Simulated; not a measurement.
# Ni10As4, a composed functional: a self-consistent calculation at fixed positions

Program: an electronic-structure code (development build), plane waves with its own PAW datasets. The cell is a known structure type with other elements put in, at an estimated volume. It was generated, and needn't be a real material.

## Input

Lengths are in Å, energies in eV and positions fractional. Keys for the starting density, mixing and convergence are left out.

```yaml
crystal:
  lattice:
    - [0.0, 0.0, 5.354049]
    - [5.827928, 0.0, 0.0]
    - [2.913964, 5.644129, -2.677025]
  atoms:
    - { symbol: Ni, position: [0.409, 0.926, 0.818] }
    - { symbol: Ni, position: [0.591, 0.074, 0.182] }
    - { symbol: Ni, position: [0.091, 0.744, 0.182] }
    - { symbol: Ni, position: [0.909, 0.256, 0.818] }
    - { symbol: Ni, position: [0.514, 0.736, 0.528] }
    - { symbol: Ni, position: [0.986, 0.264, 0.472] }
    - { symbol: Ni, position: [0.486, 0.264, 0.472] }
    - { symbol: Ni, position: [0.014, 0.736, 0.528] }
    - { symbol: Ni, position: [0.25, 0.5, 0.0] }
    - { symbol: Ni, position: [0.75, 0.5, 0.0] }
    - { symbol: As, position: [0.118, 0.12, 0.236] }
    - { symbol: As, position: [0.882, 0.88, 0.764] }
    - { symbol: As, position: [0.382, 0.356, 0.764] }
    - { symbol: As, position: [0.618, 0.644, 0.236] }
kpoints:
  mp_grid: { grid: [4, 4, 3], shift: [0.5, 0.0, 0.0] }
magnetization:
  spin_polarized: false
scf:
  occupations: { method: fermi_dirac }
  lower_state_search: "off"
hamiltonian:
  pseudopotentials: { kind: paw }
  xc: { exchange: b88, correlation: none }
basis:
  ecutwfc: 420
```

## Result

- Free energy: -77405.9620 eV per cell, -5528.9973 eV per atom (its zero depends on the PAW datasets)
- Energy extrapolated to zero smearing: -77405.7717 eV per cell
- Valence electrons: 240
- k-points at the start of the run: 24
- Spin: not polarised

Electrons near each atom are the smooth valence density's integral over a sphere (radii in Å: Ni 1.38, As 1.40). The spheres may overlap, only waves up to 11 Å⁻¹ are summed, and the values aren't ionic charges.

| Atom | Electrons |
|---|---|
| Ni 1 | 17.75 |
| Ni 2 | 17.75 |
| Ni 3 | 17.75 |
| Ni 4 | 17.75 |
| Ni 5 | 17.79 |
| Ni 6 | 17.79 |
| Ni 7 | 17.79 |
| Ni 8 | 17.79 |
| Ni 9 | 18.01 |
| Ni 10 | 18.01 |
| As 11 | 14.45 |
| As 12 | 14.45 |
| As 13 | 14.45 |
| As 14 | 14.45 |

Long-wave Fourier components of the smooth valence density, as the integral over the cell of the density times exp(-iG·r), in electrons:

| h k l | d, Å | Re | Im |
|---|---|---|---|
| 0 1 0 | 5.178 | -7.51 | 0.00 |
| 0 1 1 | 5.178 | -7.51 | 0.00 |
| 1 1 -1 | 3.232 | -2.44 | 0.00 |
| 1 -1 -2 | 3.232 | 2.44 | 0.00 |
| 1 1 1 | 3.232 | 2.44 | 0.00 |
| 1 -1 0 | 3.232 | -2.44 | 0.00 |
| 0 1 2 | 3.161 | -19.3 | 0.00 |
| 0 1 -1 | 3.161 | -19.3 | 0.00 |
| 0 2 1 | 2.914 | 15.9 | 0.00 |
| 0 0 2 | 2.822 | 3.47 | 0.00 |
| 2 0 -1 | 2.677 | 11.5 | 0.00 |
| 0 2 0 | 2.589 | -37.6 | 0.00 |
| 0 2 2 | 2.589 | -37.6 | 0.00 |
| 1 2 0 | 2.496 | -19.8 | 0.00 |

This state isn't known to be the ground state. Spin polarisation was switched off, and a magnetic state may lie much lower.
